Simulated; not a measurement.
# K4H4O4, r2SCAN: a self-consistent calculation at fixed positions

Program: an electronic-structure code (development build), plane waves with its own PAW datasets. The cell is a slab in vacuum. It was generated, and needn't be a real material.

## Input

Lengths are in Å, energies in eV and positions fractional. Keys for the starting density, mixing and convergence are left out.

```yaml
crystal:
  lattice:
    - [7.958974, 0.0, 0.0]
    - [-2.036574, 5.645302, 0.0]
    - [0.0, 0.0, 19.02973941]
  atoms:
    - { symbol: K, position: [0.036155, 0.755072, 0.55255446] }
    - { symbol: K, position: [0.43301, 0.727584, 0.45473712] }
    - { symbol: K, position: [0.931044, 0.228824, 0.44905496] }
    - { symbol: K, position: [0.52987, 0.234902, 0.54610571] }
    - { symbol: H, position: [0.229387, 0.27497, 0.52665121] }
    - { symbol: H, position: [0.268719, 0.191475, 0.42524076] }
    - { symbol: H, position: [0.760989, 0.686413, 0.47445705] }
    - { symbol: H, position: [0.704191, 0.779052, 0.57475924] }
    - { symbol: O, position: [0.189122, 0.40807, 0.55557715] }
    - { symbol: O, position: [0.27904, 0.051477, 0.45435529] }
    - { symbol: O, position: [0.783918, 0.555223, 0.44425522] }
    - { symbol: O, position: [0.664975, 0.921615, 0.5463205] }
kpoints:
  mp_grid: { grid: [3, 3, 1], shift: [0.0, 0.5, 0.0] }
magnetization:
  spin_polarized: false
scf:
  occupations: { method: fermi_dirac }
hamiltonian:
  pseudopotentials: { kind: paw }
  xc: r2scan
basis:
  ecutwfc: 500
```

## Result

- Free energy: -8510.9307 eV per cell, -709.2442 eV per atom (its zero depends on the PAW datasets)
- Energy extrapolated to zero smearing: -8510.9307 eV per cell
- Valence electrons: 64
- k-points at the start of the run: 5
- Spin: not polarised

Electrons near each atom are the smooth valence density's integral over a sphere (radii in Å: K 1.40, H 0.66, O 0.95). The spheres may overlap, only waves up to 11 Å⁻¹ are summed, and the values aren't ionic charges.

| Atom | Electrons |
|---|---|
| K 1 | 7.82 |
| K 2 | 7.86 |
| K 3 | 7.83 |
| K 4 | 7.87 |
| H 5 | 0.80 |
| H 6 | 0.92 |
| H 7 | 0.92 |
| H 8 | 0.74 |
| O 9 | 5.65 |
| O 10 | 5.73 |
| O 11 | 5.70 |
| O 12 | 5.64 |

Long-wave Fourier components of the smooth valence density, as its integral over the cell times exp(-iG·r), in electrons:

| h k l | d, Å | Re | Im |
|---|---|---|---|
| 0 0 1 | 19.030 | -60.1 | 0.16 |
| 0 0 2 | 9.515 | 49.3 | -0.26 |
| 1 0 0 | 7.487 | -0.90 | -0.69 |
| 1 0 1 | 6.967 | 1.76 | 0.42 |
| 1 0 -1 | 6.967 | 0.34 | 0.94 |
| 0 0 3 | 6.343 | -33.7 | 0.26 |
| 1 0 2 | 5.884 | -2.67 | -0.15 |
| 1 0 -2 | 5.884 | -0.26 | -1.14 |
| 0 1 0 | 5.645 | 1.07 | -0.31 |
| 1 -1 0 | 5.492 | -2.20 | -0.29 |
| 0 1 1 | 5.412 | -1.50 | 0.64 |
| 0 1 -1 | 5.412 | -0.82 | -0.04 |
| 1 -1 1 | 5.276 | 2.33 | 0.29 |
| 1 -1 -1 | 5.276 | 1.92 | 0.22 |

This state isn't known to be the ground state.
